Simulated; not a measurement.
# NdCo5, PBE: a self-consistent calculation at fixed positions

Program: an electronic-structure code (development build), plane waves with its own PAW datasets. The cell is a known structure type with other elements put in, then strained and with its atoms displaced. It was generated, and needn't be a real material.

## Input

Lengths are in Å, energies in eV and positions fractional. Keys for the starting density, mixing and convergence are left out.

```yaml
crystal:
  lattice:
    - [2.532528, 4.283371, -0.007105]
    - [-2.501039, 4.265191, -0.040616]
    - [0.026311, -0.021632, 3.909279]
  atoms:
    - { symbol: Nd, position: [0.989366, 0.004999, 0.016901] }
    - { symbol: Co, position: [0.506632, 0.49452, 0.491585] }
    - { symbol: Co, position: [0.493131, 0.992305, 0.489868] }
    - { symbol: Co, position: [0.013311, 0.493719, 0.515826] }
    - { symbol: Co, position: [0.338857, 0.328904, 0.984744] }
    - { symbol: Co, position: [0.681469, 0.665299, 0.008812] }
kpoints:
  mp_grid: { grid: [4, 4, 5], shift: [0.5, 0.0, 0.5] }
magnetization:
  spin_polarized: false
scf:
  occupations: { method: fermi_dirac }
  lower_state_search: "off"
hamiltonian:
  pseudopotentials: { kind: paw }
  xc: pbe
basis:
  ecutwfc: 420
```

## Result

- Free energy: -32960.3647 eV per cell, -5493.3941 eV per atom (its zero depends on the PAW datasets)
- Energy extrapolated to zero smearing: -32960.0128 eV per cell
- Valence electrons: 99
- k-points at the start of the run: 40
- Spin: not polarised

Electrons near each atom are the smooth valence density's integral over a sphere (radii in Å: Nd 1.40, Co 1.39). The spheres may overlap, only waves up to 11 Å⁻¹ are summed, and the values aren't ionic charges.

| Atom | Electrons |
|---|---|
| Nd 1 | 11.64 |
| Co 2 | 16.91 |
| Co 3 | 16.92 |
| Co 4 | 16.92 |
| Co 5 | 16.92 |
| Co 6 | 16.92 |

Long-wave Fourier components of the smooth valence density, as its integral over the cell times exp(-iG·r), in electrons:

| h k l | d, Å | Re | Im |
|---|---|---|---|
| 1 0 0 | 4.351 | -19.0 | 0.28 |
| 0 1 0 | 4.323 | -19.5 | -0.94 |
| 1 1 0 | 4.274 | -20.6 | 0.25 |
| 0 0 1 | 3.909 | -5.41 | -0.60 |
| 0 1 -1 | 2.925 | 4.76 | 2.19 |
| 1 0 1 | 2.916 | 8.75 | 3.93 |
| 1 1 -1 | 2.901 | 6.99 | 3.43 |
| 1 0 -1 | 2.899 | 5.13 | 0.59 |
| 0 1 1 | 2.875 | 7.98 | -2.30 |
| 1 1 1 | 2.869 | 3.49 | -0.48 |
| 1 -1 0 | 2.517 | 16.2 | -0.77 |
| 2 1 0 | 2.487 | 15.9 | 1.54 |
| 1 2 0 | 2.472 | 16.0 | -2.52 |
| 2 0 0 | 2.176 | 23.0 | 0.25 |

This state isn't known to be the ground state.
